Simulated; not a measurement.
# ErGa2Os2, LDA: a self-consistent calculation at fixed positions

Program: an electronic-structure code (development build), plane waves with its own PAW datasets. The cell is a known structure type with other elements put in, at an estimated volume. It was generated, and needn't be a real material.

## Input

Lengths are in Å, energies in eV and positions fractional. Keys for the starting density, mixing and convergence are left out.

```yaml
crystal:
  lattice:
    - [0.0, 4.178003, 0.0]
    - [4.178003, 0.0, 0.0]
    - [2.089001, 2.089001, -4.88601]
  atoms:
    - { symbol: Er, position: [0.0, 0.0, 0.0] }
    - { symbol: Ga, position: [0.3726, 0.3726, 0.2548] }
    - { symbol: Ga, position: [0.6274, 0.6274, 0.7452] }
    - { symbol: Os, position: [0.75, 0.25, 0.5] }
    - { symbol: Os, position: [0.25, 0.75, 0.5] }
kpoints:
  mp_grid: { grid: [5, 5, 4], shift: [0.5, 0.5, 0.5] }
magnetization:
  spin_polarized: false
scf:
  occupations: { method: gaussian, width: 0.0277 }
  lower_state_search: "off"
hamiltonian:
  pseudopotentials: { kind: paw }
  xc: lda
basis:
  ecutwfc: 420
```

## Result

- Free energy: -41512.8133 eV per cell, -8302.5627 eV per atom (its zero depends on the PAW datasets)
- Energy extrapolated to zero smearing: -41512.8031 eV per cell
- Valence electrons: 80
- k-points at the start of the run: 30
- Spin: not polarised

Electrons near each atom are the smooth valence density's integral over a sphere (radii in Å: Er 1.40, Ga 1.40, Os 1.40). The spheres may overlap, only waves up to 11 Å⁻¹ are summed, and the values aren't ionic charges.

| Atom | Electrons |
|---|---|
| Er 1 | 20.02 |
| Ga 2 | 12.93 |
| Ga 3 | 12.93 |
| Os 4 | 15.09 |
| Os 5 | 15.09 |

Long-wave Fourier components of the smooth valence density, as its integral over the cell times exp(-iG·r), in electrons:

| h k l | d, Å | Re | Im |
|---|---|---|---|
| 0 0 1 | 4.886 | -8.01 | 0.00 |
| 0 1 0 | 3.842 | 2.40 | 0.00 |
| 1 0 0 | 3.842 | 2.40 | 0.00 |
| 0 1 1 | 3.842 | 2.40 | 0.00 |
| 1 0 1 | 3.842 | 2.40 | 0.00 |
| 1 1 1 | 2.954 | 14.6 | 0.00 |
| 1 -1 0 | 2.954 | 14.6 | 0.00 |
| 0 1 2 | 2.569 | 25.3 | 0.00 |
| 0 1 -1 | 2.569 | 25.3 | 0.00 |
| 1 0 2 | 2.569 | 25.3 | 0.00 |
| 1 0 -1 | 2.569 | 25.3 | 0.00 |
| 1 1 0 | 2.528 | 27.1 | 0.00 |
| 1 1 2 | 2.528 | 27.1 | 0.00 |
| 1 -1 1 | 2.528 | 27.1 | 0.00 |

This state isn't known to be the ground state.
